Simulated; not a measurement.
# PLiS4Zn, r2SCAN: a self-consistent calculation at fixed positions

Program: an electronic-structure code (development build), plane waves with its own PAW datasets. The cell is a slab in vacuum. It was generated, and needn't be a real material.

## Input

Lengths are in Å, energies in eV and positions fractional. Keys for the starting density, mixing and convergence are left out.

```yaml
crystal:
  lattice:
    - [5.844909, 0.0, 0.0]
    - [2.887782, -5.295359, 0.0]
    - [0.0, 0.0, 20.0895795]
  atoms:
    - { symbol: P, position: [0.586711, 0.541662, 0.50161804] }
    - { symbol: Li, position: [0.235984, 0.218141, 0.55799328] }
    - { symbol: S, position: [0.346325, 0.587543, 0.42310492] }
    - { symbol: S, position: [0.926899, 0.264602, 0.48220419] }
    - { symbol: S, position: [0.663046, 0.833772, 0.52440519] }
    - { symbol: S, position: [0.386978, 0.524602, 0.57689508] }
    - { symbol: Zn, position: [0.938458, 0.895626, 0.44446986] }
kpoints:
  mp_grid: { grid: [4, 4, 1], shift: [0.5, 0.0, 0.0] }
magnetization:
  spin_polarized: false
scf:
  occupations: { method: fermi_dirac }
  lower_state_search: "off"
hamiltonian:
  pseudopotentials: { kind: paw }
  xc: r2scan
efield:
  axis: 3
  dipole_correction: true
basis:
  ecutwfc: 500
```

## Result

- Free energy: -7916.7440 eV per cell, -1130.9634 eV per atom (its zero depends on the PAW datasets)
- Energy extrapolated to zero smearing: -7916.7440 eV per cell
- Valence electrons: 44
- k-points at the start of the run: 8
- Spin: not polarised

Electrons near each atom are the smooth valence density's integral over a sphere (radii in Å: P 1.39, Li 1.40, S 1.32, Zn 1.40). The spheres may overlap, only waves up to 11 Å⁻¹ are summed, and the values aren't ionic charges.

| Atom | Electrons |
|---|---|
| P 1 | 5.94 |
| Li 2 | 2.70 |
| S 3 | 5.51 |
| S 4 | 5.67 |
| S 5 | 5.45 |
| S 6 | 5.57 |
| Zn 7 | 11.21 |

Long-wave Fourier components of the smooth valence density, as its integral over the cell times exp(-iG·r), in electrons:

| h k l | d, Å | Re | Im |
|---|---|---|---|
| 0 0 1 | 20.090 | -40.9 | -2.69 |
| 0 0 2 | 10.045 | 32.5 | 4.95 |
| 0 0 3 | 6.697 | -21.3 | -6.42 |
| 0 1 0 | 5.295 | -1.49 | 7.51 |
| 1 0 0 | 5.131 | 2.28 | 2.38 |
| 0 1 1 | 5.120 | 3.40 | -9.31 |
| 0 1 -1 | 5.120 | -1.63 | -4.28 |
| 1 1 0 | 5.103 | 10.5 | 5.73 |
| 0 0 4 | 5.022 | 9.96 | 6.95 |
| 1 0 1 | 4.972 | -1.30 | -7.34 |
| 1 0 -1 | 4.972 | -3.76 | 1.40 |
| 1 1 1 | 4.946 | -6.86 | -8.23 |
| 1 1 -1 | 4.946 | -11.7 | -1.41 |
| 0 1 2 | 4.684 | -3.90 | 9.45 |

This state isn't known to be the ground state.
